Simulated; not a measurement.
# K2Cu2Y2S6, a composed functional: a self-consistent calculation at fixed positions

Program: an electronic-structure code (development build), plane waves with its own PAW datasets. The cell is a known structure type with other elements put in, then strained and with its atoms displaced. It was generated, and needn't be a real material.

## Input

Lengths are in Å, energies in eV and positions fractional. Keys for the starting density, mixing and convergence are left out.

```yaml
crystal:
  lattice:
    - [3.914289, 0.012085, -0.011267]
    - [1.935227, -7.129684, 0.098292]
    - [0.029072, 0.147849, -10.060815]
  atoms:
    - { symbol: K, position: [0.717522, 0.515369, 0.751324] }
    - { symbol: K, position: [0.259191, 0.491585, 0.246131] }
    - { symbol: Cu, position: [0.472464, 0.07931, 0.751981] }
    - { symbol: Cu, position: [0.536361, 0.930671, 0.250191] }
    - { symbol: "Y", position: [0.026504, 0.99611, 1.3e-05] }
    - { symbol: "Y", position: [0.003021, 0.989754, 0.49046] }
    - { symbol: S, position: [0.064758, 0.885089, 0.768616] }
    - { symbol: S, position: [0.882401, 0.148498, 0.255493] }
    - { symbol: S, position: [0.358939, 0.261141, 0.948282] }
    - { symbol: S, position: [0.636025, 0.753381, 0.4365] }
    - { symbol: S, position: [0.617127, 0.763921, 0.062767] }
    - { symbol: S, position: [0.389409, 0.24444, 0.551259] }
kpoints:
  mp_grid: { grid: [5, 3, 2], shift: [0.5, 0.5, 0.0] }
magnetization:
  spin_polarized: false
scf:
  occupations: { method: gaussian, width: 0.0121 }
  lower_state_search: "off"
hamiltonian:
  pseudopotentials: { kind: paw }
  xc: { exchange: { slater: 0.69, b88: 0.31 }, correlation: lda }
basis:
  ecutwfc: 420
```

## Result

- Free energy: -29134.3031 eV per cell, -2427.8586 eV per atom (its zero depends on the PAW datasets)
- Energy extrapolated to zero smearing: -29134.3025 eV per cell
- Valence electrons: 114
- k-points at the start of the run: 16
- Spin: not polarised

Electrons near each atom are the smooth valence density's integral over a sphere (radii in Å: K 1.40, Cu 1.40, Y 1.40, S 1.32). The spheres may overlap, only waves up to 11 Å⁻¹ are summed, and the values aren't ionic charges.

| Atom | Electrons |
|---|---|
| K 1 | 7.81 |
| K 2 | 7.84 |
| Cu 3 | 18.60 |
| Cu 4 | 18.74 |
| Y 5 | 9.06 |
| Y 6 | 8.97 |
| S 7 | 5.42 |
| S 8 | 5.33 |
| S 9 | 5.30 |
| S 10 | 5.40 |
| S 11 | 5.42 |
| S 12 | 5.30 |

Long-wave Fourier components of the smooth valence density, as its integral over the cell times exp(-iG·r), in electrons:

| h k l | d, Å | Re | Im |
|---|---|---|---|
| 0 0 1 | 10.057 | 0.97 | -1.43 |
| 0 1 0 | 7.133 | 42.4 | -0.63 |
| 0 1 -1 | 5.900 | -14.4 | 0.57 |
| 0 1 1 | 5.740 | 14.6 | -0.46 |
| 0 0 2 | 5.029 | -27.2 | 2.66 |
| 0 1 -2 | 4.168 | -7.02 | -0.76 |
| 0 1 2 | 4.055 | -7.82 | 2.97 |
| 1 0 0 | 3.780 | -23.8 | 0.59 |
| 1 1 0 | 3.769 | -20.4 | 2.02 |
| 0 2 0 | 3.567 | 28.2 | 0.60 |
| 1 0 1 | 3.554 | 2.05 | -2.49 |
| 1 1 -1 | 3.532 | 1.63 | -2.23 |
| 1 1 1 | 3.527 | -1.62 | -0.15 |
| 1 0 -1 | 3.523 | -1.60 | -1.53 |

This state isn't known to be the ground state.
